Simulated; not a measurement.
# Pd4S2O8, a composed functional: a self-consistent calculation at fixed positions

Program: an electronic-structure code (development build), plane waves with its own PAW datasets. The cell is a known structure type with other elements put in, at an estimated volume. It was generated, and needn't be a real material.

## Input

Lengths are in Å, energies in eV and positions fractional. Keys for the starting density, mixing and convergence are left out.

```yaml
crystal:
  lattice:
    - [4.876662, 2.96237, 0.0]
    - [4.876662, -2.96237, 0.0]
    - [0.135993, 0.0, -7.420142]
  atoms:
    - { symbol: Pd, position: [0.0, 0.0, 0.0] }
    - { symbol: Pd, position: [0.0506, 0.9494, 0.5] }
    - { symbol: Pd, position: [0.34068, 0.32648, 0.82233] }
    - { symbol: Pd, position: [0.67352, 0.65932, 0.17767] }
    - { symbol: S, position: [0.688, 0.6366, 0.6919] }
    - { symbol: S, position: [0.3634, 0.312, 0.3081] }
    - { symbol: O, position: [0.6401, 0.7421, 0.4901] }
    - { symbol: O, position: [0.2579, 0.3599, 0.5099] }
    - { symbol: O, position: [0.7957, 0.3297, 0.7127] }
    - { symbol: O, position: [0.6703, 0.2043, 0.2873] }
    - { symbol: O, position: [0.8826, 0.7226, 0.7833] }
    - { symbol: O, position: [0.2774, 0.1174, 0.2167] }
    - { symbol: O, position: [0.3989, 0.7685, 0.7993] }
    - { symbol: O, position: [0.2315, 0.6011, 0.2007] }
kpoints:
  mp_grid: { grid: [4, 4, 3], shift: [0.0, 0.0, 0.0] }
magnetization:
  spin_polarized: false
scf:
  occupations: { method: fermi_dirac }
  lower_state_search: "off"
hamiltonian:
  pseudopotentials: { kind: paw }
  xc: { exchange: { slater: 0.25, b88: 0.75 }, correlation: lyp }
basis:
  ecutwfc: 420
```

## Result

- Free energy: -34034.4165 eV per cell, -2431.0298 eV per atom (its zero depends on the PAW datasets)
- Energy extrapolated to zero smearing: -34034.0118 eV per cell
- Valence electrons: 132
- k-points at the start of the run: 17
- Spin: not polarised

Electrons near each atom are the smooth valence density's integral over a sphere (radii in Å: Pd 1.40, S 1.32, O 0.95). The spheres may overlap, only waves up to 11 Å⁻¹ are summed, and the values aren't ionic charges.

| Atom | Electrons |
|---|---|
| Pd 1 | 16.73 |
| Pd 2 | 16.66 |
| Pd 3 | 16.72 |
| Pd 4 | 16.72 |
| S 5 | 8.06 |
| S 6 | 8.06 |
| O 7 | 5.71 |
| O 8 | 5.71 |
| O 9 | 5.72 |
| O 10 | 5.72 |
| O 11 | 5.72 |
| O 12 | 5.72 |
| O 13 | 5.62 |
| O 14 | 5.62 |

Long-wave Fourier components of the smooth valence density, as its integral over the cell times exp(-iG·r), in electrons:

| h k l | d, Å | Re | Im |
|---|---|---|---|
| 0 0 1 | 7.420 | 2.69 | 0.00 |
| 0 1 0 | 5.064 | 4.69 | 4.95 |
| 1 0 0 | 5.064 | 4.69 | -4.95 |
| 1 1 0 | 4.876 | 7.92 | 0.00 |
| 0 1 1 | 4.201 | 5.41 | -4.62 |
| 1 0 1 | 4.201 | 5.41 | 4.62 |
| 0 1 -1 | 4.164 | -7.24 | 3.36 |
| 1 0 -1 | 4.164 | -7.24 | -3.36 |
| 1 1 1 | 4.109 | -6.42 | 0.00 |
| 1 1 -1 | 4.041 | 7.91 | 0.00 |
| 0 0 2 | 3.710 | -10.2 | 0.00 |
| 0 1 2 | 3.006 | 43.1 | 9.17 |
| 1 0 2 | 3.006 | 43.1 | -9.17 |
| 0 1 -2 | 2.979 | 15.9 | 1.83 |

This state isn't known to be the ground state.
